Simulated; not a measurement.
# K2F6RhNa, revPBE: a self-consistent calculation at fixed positions

Program: an electronic-structure code (development build), plane waves with its own PAW datasets. The cell is strained, with displaced atoms. It was generated, and needn't be a real material.

## Input

Lengths are in Å, energies in eV and positions fractional. Keys for the starting density, mixing and convergence are left out.

```yaml
crystal:
  lattice:
    - [0.034422, 4.123653, 4.153755]
    - [4.129141, 0.034209, 4.153968]
    - [4.016835, 4.01156, 0.146515]
  atoms:
    - { symbol: K, position: [0.242296, 0.256522, 0.256334] }
    - { symbol: K, position: [0.745612, 0.751885, 0.750815] }
    - { symbol: F, position: [0.754502, 0.240355, 0.236742] }
    - { symbol: F, position: [0.235754, 0.760083, 0.241274] }
    - { symbol: F, position: [0.249621, 0.754775, 0.75895] }
    - { symbol: F, position: [0.754574, 0.23116, 0.771778] }
    - { symbol: F, position: [0.244769, 0.235328, 0.748951] }
    - { symbol: F, position: [0.75926, 0.764984, 0.233151] }
    - { symbol: Rh, position: [0.999286, 0.00324, 0.994296] }
    - { symbol: Na, position: [0.499414, 0.496472, 0.496924] }
kpoints:
  mp_grid: { grid: [4, 4, 4], shift: [0.0, 0.0, 0.5] }
magnetization:
  spin_polarized: false
scf:
  occupations: { method: gaussian, width: 0.062 }
  lower_state_search: "off"
hamiltonian:
  pseudopotentials: { kind: paw }
  xc: revpbe
basis:
  ecutwfc: 420
```

## Result

- Free energy: -15843.6933 eV per cell, -1584.3693 eV per atom (its zero depends on the PAW datasets)
- Energy extrapolated to zero smearing: -15843.6933 eV per cell
- Valence electrons: 86
- k-points at the start of the run: 32
- Spin: not polarised

Electrons near each atom are the smooth valence density's integral over a sphere (radii in Å: K 1.40, F 0.96, Rh 1.40, Na 1.40). The spheres may overlap, only waves up to 11 Å⁻¹ are summed, and the values aren't ionic charges.

| Atom | Electrons |
|---|---|
| K 1 | 7.84 |
| K 2 | 7.84 |
| F 3 | 6.76 |
| F 4 | 6.75 |
| F 5 | 6.75 |
| F 6 | 6.78 |
| F 7 | 6.75 |
| F 8 | 6.75 |
| Rh 9 | 17.02 |
| Na 10 | 8.84 |

Long-wave Fourier components of the smooth valence density, as its integral over the cell times exp(-iG·r), in electrons:

| h k l | d, Å | Re | Im |
|---|---|---|---|
| 1 1 1 | 4.772 | 9.54 | 0.00 |
| 0 1 0 | 4.719 | 8.68 | -0.38 |
| 1 0 0 | 4.719 | 7.61 | 0.03 |
| 0 0 1 | 4.548 | 8.29 | 0.33 |
| 1 1 0 | 4.077 | 20.1 | 0.76 |
| 0 1 1 | 4.053 | 20.0 | 1.28 |
| 1 0 1 | 4.048 | 20.1 | 1.17 |
| 1 2 1 | 2.928 | 16.2 | -0.23 |
| 2 1 1 | 2.926 | 16.1 | 0.04 |
| 1 -1 0 | 2.893 | 15.9 | 0.91 |
| 1 1 2 | 2.836 | 15.7 | 1.66 |
| 1 0 -1 | 2.823 | 15.5 | 1.93 |
| 0 1 -1 | 2.821 | 15.7 | -0.68 |
| 2 2 1 | 2.501 | 1.99 | -0.42 |

This state isn't known to be the ground state.
